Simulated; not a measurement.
# Cr2Si4, PBE +U: a self-consistent calculation at fixed positions

Program: an electronic-structure code (development build), plane waves with its own PAW datasets. The cell is a known structure type with other elements put in, at an estimated volume. It was generated, and needn't be a real material.

## Input

Lengths are in Å, energies in eV and positions fractional. Keys for the starting density, mixing and convergence are left out.

```yaml
crystal:
  lattice:
    - [2.69803805, 0.0, 0.0]
    - [0.0, 5.39607609, 0.0]
    - [0.0, 0.0, 5.09517959]
  atoms:
    - { symbol: Cr, position: [0.0, 0.0, 0.0], spin: 3, spin_axis: [0.0, 0.0, 1.0] }
    - { symbol: Cr, position: [0.0, 0.5, 0.0], spin: -3, spin_axis: [0.0, 0.0, 1.0] }
    - { symbol: Si, position: [0.5, 0.25, 0.25] }
    - { symbol: Si, position: [0.5, 0.75, 0.25] }
    - { symbol: Si, position: [0.5, 0.25, 0.75] }
    - { symbol: Si, position: [0.5, 0.75, 0.75] }
kpoints:
  mp_grid: { grid: [7, 4, 4], shift: [0.5, 0.5, 0.5] }
magnetization:
  noncollinear: true
  spin_orbit: false
scf:
  occupations: { method: fermi_dirac, width: 0.1455 }
hamiltonian:
  pseudopotentials: { kind: paw }
  xc: pbe
  hubbard:
    projectors: all-electron-ortho-atomic
    sites: [{ species: Cr, l: d, u_eff: 1.76 }]
basis:
  ecutwfc: 420
```

## Result

- Free energy: -9294.0655 eV per cell, -1549.0109 eV per atom (its zero depends on the PAW datasets)
- Energy extrapolated to zero smearing: -9293.9723 eV per cell
- Valence electrons: 44
- k-points at the start of the run: 16
- Spin: spinor wavefunctions
- Total spin moment of the cell: about (0.0, 0.0, 0.0) μB

Electrons near each atom are the smooth valence density's integral over a sphere (radii in Å: Cr 1.40, Si 1.40). The spheres may overlap, only waves up to 11 Å⁻¹ are summed, and the values aren't ionic charges. The spin moments are the program's own, under a smooth weight round each atom that overlaps its neighbours', so an atom can show some of a neighbour's spin and they needn't add up to the total.

| Atom | Electrons | Spin moment (x, y, z), μB |
|---|---|---|
| Cr 1 | 14.85 | 0.00, 0.00, 0.33 |
| Cr 2 | 14.85 | 0.00, 0.00, -0.33 |
| Si 3 | 4.05 | 0.00, 0.00, 0.00 |
| Si 4 | 4.05 | 0.00, 0.00, 0.00 |
| Si 5 | 4.05 | 0.00, 0.00, 0.00 |
| Si 6 | 4.05 | 0.00, 0.00, 0.00 |

Eigenvalues of the Hubbard occupation matrices (spin and orbital together):

- Cr 1 3d: 0.40 0.48 0.48 0.51 0.52 0.63 0.68 0.69 0.72 0.73
- Cr 2 3d: 0.40 0.48 0.48 0.51 0.52 0.63 0.68 0.69 0.72 0.73

Long-wave Fourier components of the smooth valence density, as the integral over the cell of the density times exp(-iG·r), in electrons:

| h k l | d, Å | Re | Im |
|---|---|---|---|
| 0 0 1 | 5.095 | 24.2 | 0.00 |
| 1 0 0 | 2.698 | 14.5 | 0.00 |
| 0 2 0 | 2.698 | 14.5 | 0.00 |
| 0 0 2 | 2.548 | 14.6 | 0.00 |
| 1 0 1 | 2.384 | 15.8 | 0.00 |
| 1 0 -1 | 2.384 | 15.8 | 0.00 |
| 0 2 1 | 2.384 | 15.8 | 0.00 |
| 0 2 -1 | 2.384 | 15.8 | 0.00 |
| 1 2 0 | 1.908 | 12.4 | 0.00 |
| 1 -2 0 | 1.908 | 12.4 | 0.00 |
| 1 0 2 | 1.852 | 11.6 | 0.00 |
| 1 0 -2 | 1.852 | 11.6 | 0.00 |
| 0 2 2 | 1.852 | 11.6 | 0.00 |
| 0 2 -2 | 1.852 | 11.6 | 0.00 |

This state isn't known to be the ground state.
